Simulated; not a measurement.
# Ag6O4Lu2, a composed functional: a self-consistent calculation at fixed positions

Program: an electronic-structure code (development build), plane waves with its own PAW datasets. The cell is a known structure type with other elements put in, then strained and with its atoms displaced. It was generated, and needn't be a real material.

## Input

Lengths are in Å, energies in eV and positions fractional. Keys for the starting density, mixing and convergence are left out.

```yaml
crystal:
  lattice:
    - [-0.122358, 0.064993, 6.21778]
    - [6.55835, -0.107051, -0.128375]
    - [3.251249, 4.993901, -3.11632]
  atoms:
    - { symbol: Ag, position: [0.490762, 0.002996, 0.49786] }
    - { symbol: Ag, position: [0.990142, 0.013549, 0.495172] }
    - { symbol: Ag, position: [0.988228, 0.513162, 0.485919] }
    - { symbol: Ag, position: [0.476886, 0.506436, 0.493159] }
    - { symbol: O, position: [0.088756, 0.244444, 0.182707] }
    - { symbol: O, position: [0.902412, 0.761682, 0.827633] }
    - { symbol: O, position: [0.410817, 0.398738, 0.830339] }
    - { symbol: O, position: [0.585482, 0.586731, 0.196577] }
    - { symbol: Ag, position: [0.005771, 0.995585, 0.990122] }
    - { symbol: Ag, position: [0.496046, 0.992013, 0.007035] }
    - { symbol: Lu, position: [0.2212, 0.502258, 0.993038] }
    - { symbol: Lu, position: [0.752465, 0.496313, 0.01174] }
kpoints:
  mp_grid: { grid: [4, 3, 4], shift: [0.5, 0.0, 0.0] }
magnetization:
  spin_polarized: false
scf:
  occupations: { method: fermi_dirac }
  lower_state_search: "off"
hamiltonian:
  pseudopotentials: { kind: paw }
  xc: { exchange: b88, correlation: pbe }
basis:
  ecutwfc: 420
```

## Result

- Free energy: -77461.3864 eV per cell, -6455.1155 eV per atom (its zero depends on the PAW datasets)
- Energy extrapolated to zero smearing: -77461.3137 eV per cell
- Valence electrons: 188
- k-points at the start of the run: 24
- Spin: not polarised

Electrons near each atom are the smooth valence density's integral over a sphere (radii in Å: Ag 1.40, O 0.95, Lu 1.40). The spheres may overlap, only waves up to 11 Å⁻¹ are summed, and the values aren't ionic charges.

| Atom | Electrons |
|---|---|
| Ag 1 | 17.94 |
| Ag 2 | 17.97 |
| Ag 3 | 18.00 |
| Ag 4 | 18.00 |
| O 5 | 5.72 |
| O 6 | 5.71 |
| O 7 | 5.64 |
| O 8 | 5.64 |
| Ag 9 | 17.93 |
| Ag 10 | 17.93 |
| Lu 11 | 23.35 |
| Lu 12 | 23.29 |

Long-wave Fourier components of the smooth valence density, as its integral over the cell times exp(-iG·r), in electrons:

| h k l | d, Å | Re | Im |
|---|---|---|---|
| 0 1 0 | 5.590 | -19.0 | 0.98 |
| 0 1 1 | 5.424 | -18.1 | 3.59 |
| 1 0 0 | 5.349 | 4.14 | -1.65 |
| 1 0 -1 | 5.252 | 2.01 | -0.75 |
| 0 0 1 | 5.077 | 19.4 | -3.75 |
| 1 -1 -1 | 4.598 | -3.24 | -4.73 |
| 1 1 0 | 4.424 | -4.24 | -0.57 |
| 1 -1 0 | 3.475 | 10.9 | 0.44 |
| 1 1 -1 | 3.348 | 13.9 | -2.16 |
| 1 -1 -2 | 3.344 | -16.3 | -3.22 |
| 1 1 1 | 3.322 | -20.6 | 0.03 |
| 0 2 1 | 3.276 | -1.85 | 6.14 |
| 2 0 -1 | 3.107 | -41.4 | -11.4 |
| 0 1 -1 | 3.049 | -8.69 | -2.17 |

This state isn't known to be the ground state.
